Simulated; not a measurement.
# Li4Fe2Si2O8, LDA: a self-consistent calculation at fixed positions

Program: an electronic-structure code (development build), plane waves with its own PAW datasets. The cell is a known structure type with other elements put in, then strained and with its atoms displaced. It was generated, and needn't be a real material.

## Input

Lengths are in Å, energies in eV and positions fractional. Keys for the starting density, mixing and convergence are left out.

```yaml
crystal:
  lattice:
    - [6.418083, 0.035611, -0.070359]
    - [0.030278, 5.358082, 0.088037]
    - [-0.055372, 0.08149, 4.871122]
  atoms:
    - { symbol: Li, position: [0.761274, 0.832773, 0.979341], spin: 0.0 }
    - { symbol: Li, position: [0.727195, 0.171722, 0.518478], spin: 0.0 }
    - { symbol: Li, position: [0.267184, 0.833449, 0.000611], spin: 0.0 }
    - { symbol: Li, position: [0.258186, 0.173348, 0.497313], spin: 0.0 }
    - { symbol: Fe, position: [0.500872, 0.337712, 0.997026], spin: 4.0 }
    - { symbol: Fe, position: [0.003935, 0.682544, 0.494789], spin: 4.0 }
    - { symbol: Si, position: [0.001791, 0.307514, 0.994223], spin: 0.0 }
    - { symbol: Si, position: [0.489834, 0.667136, 0.492416], spin: 0.0 }
    - { symbol: O, position: [0.484821, 0.684761, 0.162885], spin: 0.0 }
    - { symbol: O, position: [0.008264, 0.305359, 0.66778], spin: 0.0 }
    - { symbol: O, position: [0.492014, 0.376923, 0.581957], spin: 0.0 }
    - { symbol: O, position: [0.001904, 0.614096, 0.081104], spin: 0.0 }
    - { symbol: O, position: [0.788287, 0.174954, 0.084541], spin: 0.0 }
    - { symbol: O, position: [0.700542, 0.819644, 0.610036], spin: 0.0 }
    - { symbol: O, position: [0.207182, 0.186838, 0.098125], spin: 0.0 }
    - { symbol: O, position: [0.293177, 0.809194, 0.616743], spin: 0.0 }
kpoints:
  mp_grid: { grid: [3, 4, 4], shift: [0.5, 0.5, 0.0] }
magnetization:
  spin_polarized: true
scf:
  occupations: { method: fermi_dirac }
hamiltonian:
  pseudopotentials: { kind: paw }
  xc: lda
total_charge: 2
basis:
  ecutwfc: 420
```

## Result

- Free energy: -15331.2153 eV per cell, -958.2010 eV per atom (its zero depends on the PAW datasets)
- Energy extrapolated to zero smearing: -15331.2069 eV per cell
- Valence electrons: 98
- k-points at the start of the run: 24
- Spin: collinear
- Total spin moment of the cell: about 0.0 μB

Electrons near each atom are the smooth valence density's integral over a sphere (radii in Å: Li 1.40, Fe 1.40, Si 1.40, O 0.95). The spheres may overlap, only waves up to 11 Å⁻¹ are summed, and the values aren't ionic charges. The spin moments are the program's own, from other spheres that don't overlap.

| Atom | Electrons | Spin moment, μB |
|---|---|---|
| Li 1 | 3.71 | 0.00 |
| Li 2 | 3.46 | 0.00 |
| Li 3 | 3.97 | 0.00 |
| Li 4 | 3.62 | 0.00 |
| Fe 5 | 15.08 | 3.73 |
| Fe 6 | 14.93 | -3.75 |
| Si 7 | 7.59 | 0.00 |
| Si 8 | 7.30 | 0.00 |
| O 9 | 5.78 | 0.16 |
| O 10 | 5.75 | -0.15 |
| O 11 | 5.79 | 0.14 |
| O 12 | 5.67 | -0.18 |
| O 13 | 5.74 | 0.13 |
| O 14 | 5.70 | -0.11 |
| O 15 | 5.82 | 0.10 |
| O 16 | 5.77 | -0.11 |

Long-wave Fourier components of the smooth valence density, as its integral over the cell times exp(-iG·r), in electrons:

| h k l | d, Å | Re | Im |
|---|---|---|---|
| 1 0 0 | 6.417 | -0.93 | -1.73 |
| 0 1 0 | 5.356 | -13.6 | 0.38 |
| 0 0 1 | 4.868 | 1.06 | 1.68 |
| 1 1 0 | 4.136 | 1.92 | 13.2 |
| 1 -1 0 | 4.088 | 0.95 | -10.5 |
| 1 0 -1 | 3.921 | -12.5 | 0.73 |
| 1 0 1 | 3.837 | -14.1 | 0.63 |
| 0 1 1 | 3.664 | 0.21 | -19.9 |
| 0 1 -1 | 3.544 | -1.90 | -21.3 |
| 2 0 0 | 3.208 | 19.9 | -0.04 |
| 1 -1 -1 | 3.194 | 7.97 | 1.76 |
| 1 1 1 | 3.169 | 8.03 | -2.12 |
| 1 1 -1 | 3.135 | 7.38 | -0.73 |
| 1 -1 1 | 3.071 | 6.09 | 0.56 |

This state isn't known to be the ground state.
